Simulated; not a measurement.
# Pr2Lu2Se6, r2SCAN +U: a self-consistent calculation at fixed positions

Program: an electronic-structure code (development build), plane waves with its own PAW datasets. The cell is strained, with displaced atoms. It was generated, and needn't be a real material.

## Input

Lengths are in Å, energies in eV and positions fractional. Keys for the starting density, mixing and convergence are left out.

```yaml
crystal:
  lattice:
    - [3.968117, -0.014373, -0.025411]
    - [2.007378, -6.496743, -0.075641]
    - [0.06259, -0.095546, -9.807625]
  atoms:
    - { symbol: Pr, position: [0.722701, 0.496244, 0.749352], spin: 2.0 }
    - { symbol: Pr, position: [0.258864, 0.493341, 0.243505], spin: -2.0 }
    - { symbol: Lu, position: [0.005311, 0.00236, 0.99887] }
    - { symbol: Lu, position: [0.020259, 0.004508, 0.506179] }
    - { symbol: Se, position: [0.352766, 0.300239, 0.94158] }
    - { symbol: Se, position: [0.640309, 0.715414, 0.435523] }
    - { symbol: Se, position: [0.647266, 0.713832, 0.064312] }
    - { symbol: Se, position: [0.3413, 0.275595, 0.561293] }
    - { symbol: Se, position: [0.082264, 0.82123, 0.74258] }
    - { symbol: Se, position: [0.927817, 0.166764, 0.248438] }
kpoints:
  mp_grid: { grid: [5, 3, 2], shift: [0.0, 0.0, 0.0] }
magnetization:
  spin_polarized: true
scf:
  occupations: { method: fermi_dirac }
hamiltonian:
  pseudopotentials: { kind: paw }
  xc: r2scan
  hubbard:
    projectors: all-electron-ortho-atomic
    sites: [{ species: Pr, l: f, u_eff: 4.67 }]
basis:
  ecutwfc: 500
```

## Result

- Free energy: -76274.2135 eV per cell, -7627.4214 eV per atom (its zero depends on the PAW datasets)
- Energy extrapolated to zero smearing: -76274.2123 eV per cell
- Valence electrons: 172
- k-points at the start of the run: 16
- Spin: collinear
- Total spin moment of the cell: about 0.0 μB

Electrons near each atom are the smooth valence density's integral over a sphere (radii in Å: Pr 1.40, Lu 1.40, Se 1.40). The spheres may overlap, only waves up to 11 Å⁻¹ are summed, and the values aren't ionic charges. The spin moments are the program's own, from other spheres that don't overlap.

| Atom | Electrons | Spin moment, μB |
|---|---|---|
| Pr 1 | 10.29 | 1.99 |
| Pr 2 | 10.28 | -2.00 |
| Lu 3 | 22.82 | 0.00 |
| Lu 4 | 22.95 | 0.00 |
| Se 5 | 15.21 | -0.01 |
| Se 6 | 15.17 | 0.01 |
| Se 7 | 15.20 | 0.01 |
| Se 8 | 15.24 | -0.01 |
| Se 9 | 15.31 | -0.01 |
| Se 10 | 15.28 | 0.01 |

Long-wave Fourier components of the smooth valence density, as its integral over the cell times exp(-iG·r), in electrons:

| h k l | d, Å | Re | Im |
|---|---|---|---|
| 0 0 1 | 9.806 | -0.05 | 0.26 |
| 0 1 0 | 6.489 | 24.6 | -0.91 |
| 0 1 1 | 5.460 | -6.96 | -0.04 |
| 0 1 -1 | 5.364 | 1.57 | -0.14 |
| 0 0 2 | 4.903 | 35.7 | -4.04 |
| 0 1 2 | 3.949 | 34.1 | -3.96 |
| 0 1 -2 | 3.876 | 33.5 | 0.76 |
| 1 1 0 | 3.802 | 28.1 | -4.48 |
| 1 0 0 | 3.787 | 28.9 | -4.75 |
| 1 1 1 | 3.566 | -12.7 | 6.06 |
| 1 0 1 | 3.540 | 12.1 | 3.00 |
| 1 0 -1 | 3.525 | -13.3 | 1.99 |
| 1 1 -1 | 3.524 | 15.5 | 1.80 |
| 0 0 3 | 3.268 | 1.25 | 1.78 |

This state isn't known to be the ground state. An open f shell has many self-consistent states, and a run often ends in a higher one.
